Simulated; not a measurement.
# BRh, PBE: a self-consistent calculation at fixed positions

Program: an electronic-structure code (development build), plane waves with its own PAW datasets. The system is an isolated atom, molecule or cluster in a periodic box.

## Input

Lengths are in Å, energies in eV and positions fractional. Keys for the starting density, mixing and convergence are left out.

```yaml
crystal:
  lattice:
    - [8.936637, 0.0, 0.0]
    - [0.0, 6.504803, 0.0]
    - [0.0, 0.0, 9.946632]
  atoms:
    - { symbol: B, position: [0.452951, 0.534269, 0.595222] }
    - { symbol: Rh, position: [0.681933, 0.553944, 0.533827] }
kpoints:
  mp_grid: { grid: [1, 1, 1], shift: [0.0, 0.0, 0.0] }
magnetization:
  spin_polarized: false
scf:
  occupations: { method: fermi_dirac }
  lower_state_search: "off"
hamiltonian:
  pseudopotentials: { kind: paw }
  xc: pbe
basis:
  ecutwfc: 420
```

## Result

- Free energy: -6551.2691 eV per cell, -3275.6346 eV per atom (its zero depends on the PAW datasets)
- Energy extrapolated to zero smearing: -6551.2092 eV per cell
- Valence electrons: 20
- k-points at the start of the run: 1
- Spin: not polarised

Electrons near each atom are the smooth valence density's integral over a sphere (radii in Å: B 1.15, Rh 1.40). The spheres may overlap, only waves up to 11 Å⁻¹ are summed, and the values aren't ionic charges.

| Atom | Electrons |
|---|---|
| B 1 | 2.13 |
| Rh 2 | 15.93 |

Long-wave Fourier components of the smooth valence density, as its integral over the cell times exp(-iG·r), in electrons:

| h k l | d, Å | Re | Im |
|---|---|---|---|
| 0 0 1 | 9.947 | -18.1 | 5.03 |
| 1 0 0 | 8.937 | -9.40 | 13.7 |
| 1 0 1 | 6.648 | 5.76 | -15.7 |
| 1 0 -1 | 6.648 | 10.8 | -10.2 |
| 0 1 0 | 6.505 | -16.8 | 5.57 |
| 0 1 1 | 5.444 | 14.0 | -9.31 |
| 0 1 -1 | 5.444 | 16.6 | -0.94 |
| 1 1 0 | 5.259 | 3.63 | -14.2 |
| 1 -1 0 | 5.259 | 12.0 | -9.22 |
| 0 0 2 | 4.973 | 13.7 | -7.91 |
| 1 1 1 | 4.649 | -0.16 | 14.8 |
| 1 1 -1 | 4.649 | -5.84 | 11.9 |
| 1 -1 1 | 4.649 | -9.38 | 11.9 |
| 1 -1 -1 | 4.649 | -12.5 | 5.79 |

This state isn't known to be the ground state.
